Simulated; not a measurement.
# Si4Ir4La2, a composed functional: a self-consistent calculation at fixed positions

Program: an electronic-structure code (development build), plane waves with its own PAW datasets. The cell is strained, with displaced atoms. It was generated, and needn't be a real material.

## Input

Lengths are in Å, energies in eV and positions fractional. Keys for the starting density, mixing and convergence are left out.

```yaml
crystal:
  lattice:
    - [-0.00426, 8.581664, -0.277573]
    - [4.09012, -0.00213, 0.039522]
    - [1.994529, 2.318054, -4.883017]
  atoms:
    - { symbol: Si, position: [0.198082, 0.372906, 0.25163] }
    - { symbol: Si, position: [0.686839, 0.356827, 0.279766] }
    - { symbol: Si, position: [0.290366, 0.631744, 0.726347] }
    - { symbol: Si, position: [0.851315, 0.626438, 0.730185] }
    - { symbol: Ir, position: [0.38299, 0.287622, 0.463068] }
    - { symbol: Ir, position: [0.88121, 0.27927, 0.506984] }
    - { symbol: Ir, position: [0.113143, 0.692941, 0.502045] }
    - { symbol: Ir, position: [0.619932, 0.697486, 0.51724] }
    - { symbol: La, position: [0.998329, 0.019958, 0.010522] }
    - { symbol: La, position: [0.484361, 0.019029, 0.039672] }
kpoints:
  mp_grid: { grid: [3, 5, 4], shift: [0.0, 0.0, 0.5] }
magnetization:
  spin_polarized: false
scf:
  occupations: { method: fermi_dirac, width: 0.0193 }
  lower_state_search: "off"
hamiltonian:
  pseudopotentials: { kind: paw }
  xc: { exchange: pbe, correlation: lyp }
basis:
  ecutwfc: 420
```

## Result

- Free energy: -62724.4116 eV per cell, -6272.4412 eV per atom (its zero depends on the PAW datasets)
- Energy extrapolated to zero smearing: -62724.4077 eV per cell
- Valence electrons: 106
- k-points at the start of the run: 30
- Spin: not polarised

Electrons near each atom are the smooth valence density's integral over a sphere (radii in Å: Si 1.40, Ir 1.40, La 1.40). The spheres may overlap, only waves up to 11 Å⁻¹ are summed, and the values aren't ionic charges.

| Atom | Electrons |
|---|---|
| Si 1 | 4.31 |
| Si 2 | 4.22 |
| Si 3 | 4.01 |
| Si 4 | 4.80 |
| Ir 5 | 16.46 |
| Ir 6 | 16.44 |
| Ir 7 | 16.80 |
| Ir 8 | 16.26 |
| La 9 | 8.38 |
| La 10 | 8.41 |

Long-wave Fourier components of the smooth valence density, as its integral over the cell times exp(-iG·r), in electrons:

| h k l | d, Å | Re | Im |
|---|---|---|---|
| 1 0 0 | 7.639 | 1.30 | -0.80 |
| 1 0 1 | 5.321 | -3.70 | 2.65 |
| 0 0 1 | 4.824 | -41.3 | -3.17 |
| 2 0 1 | 4.018 | 6.17 | 0.06 |
| 2 0 0 | 3.819 | 11.2 | 1.55 |
| 0 1 0 | 3.792 | -7.06 | -2.40 |
| 0 1 1 | 3.739 | 15.5 | -2.60 |
| 1 -1 0 | 3.657 | -0.28 | -0.43 |
| 1 1 1 | 3.633 | 3.33 | 0.80 |
| 1 0 -1 | 3.432 | 2.46 | -4.34 |
| 1 1 0 | 3.185 | -0.25 | 0.89 |
| 1 -1 -1 | 3.138 | 2.40 | 0.79 |
| 2 1 1 | 2.958 | -25.6 | -5.08 |
| 2 -1 0 | 2.958 | -27.2 | 3.61 |

This state isn't known to be the ground state.
